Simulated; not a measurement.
# Bi2F2I2, a composed functional: a self-consistent calculation at fixed positions

Program: an electronic-structure code (development build), plane waves with its own PAW datasets. The cell is a known structure type with other elements put in, then strained and with its atoms displaced. It was generated, and needn't be a real material.

## Input

Lengths are in Å, energies in eV and positions fractional. Keys for the starting density, mixing and convergence are left out.

```yaml
crystal:
  lattice:
    - [3.97905, 0.021789, 0.105226]
    - [0.021789, 4.042331, 0.103112]
    - [0.241195, 0.236348, 9.766332]
  atoms:
    - { symbol: Bi, position: [0.248934, 0.224977, 0.143155] }
    - { symbol: Bi, position: [0.723824, 0.747351, 0.866802] }
    - { symbol: F, position: [0.251826, 0.760734, 0.024134] }
    - { symbol: F, position: [0.705508, 0.287487, 0.018673] }
    - { symbol: I, position: [0.314329, 0.220147, 0.667458] }
    - { symbol: I, position: [0.731523, 0.833142, 0.35389] }
kpoints:
  mp_grid: { grid: [5, 5, 2], shift: [0.5, 0.0, 0.5] }
magnetization:
  spin_polarized: false
scf:
  occupations: { method: fermi_dirac }
  lower_state_search: "off"
hamiltonian:
  pseudopotentials: { kind: paw }
  xc: { exchange: { rpbe: 0.43, rpw86: 0.57 }, correlation: lyp }
basis:
  ecutwfc: 420
```

## Result

- Free energy: -41584.9493 eV per cell, -6930.8249 eV per atom (its zero depends on the PAW datasets)
- Energy extrapolated to zero smearing: -41584.8938 eV per cell
- Valence electrons: 78
- k-points at the start of the run: 25
- Spin: not polarised

Electrons near each atom are the smooth valence density's integral over a sphere (radii in Å: Bi 1.40, F 0.96, I 1.40). The spheres may overlap, only waves up to 11 Å⁻¹ are summed, and the values aren't ionic charges.

| Atom | Electrons |
|---|---|
| Bi 1 | 12.69 |
| Bi 2 | 12.65 |
| F 3 | 6.73 |
| F 4 | 6.76 |
| I 5 | 15.07 |
| I 6 | 15.09 |

Long-wave Fourier components of the smooth valence density, as its integral over the cell times exp(-iG·r), in electrons:

| h k l | d, Å | Re | Im |
|---|---|---|---|
| 0 0 1 | 9.748 | 13.7 | -1.18 |
| 0 0 2 | 4.874 | -2.06 | -1.63 |
| 0 1 0 | 4.038 | 8.98 | -1.15 |
| 1 0 0 | 3.975 | -9.56 | 0.59 |
| 0 1 1 | 3.798 | -0.71 | -3.82 |
| 1 0 1 | 3.748 | 4.80 | -5.58 |
| 0 1 -1 | 3.668 | -8.97 | 4.14 |
| 1 0 -1 | 3.617 | -3.77 | 2.36 |
| 0 0 3 | 3.249 | 16.7 | -7.26 |
| 0 1 2 | 3.188 | -37.3 | 6.17 |
| 1 0 2 | 3.160 | -34.0 | 4.47 |
| 0 1 -2 | 3.037 | 28.9 | 1.62 |
| 1 0 -2 | 3.007 | 34.5 | 1.67 |
| 1 1 0 | 2.846 | -22.2 | 3.17 |

This state isn't known to be the ground state.
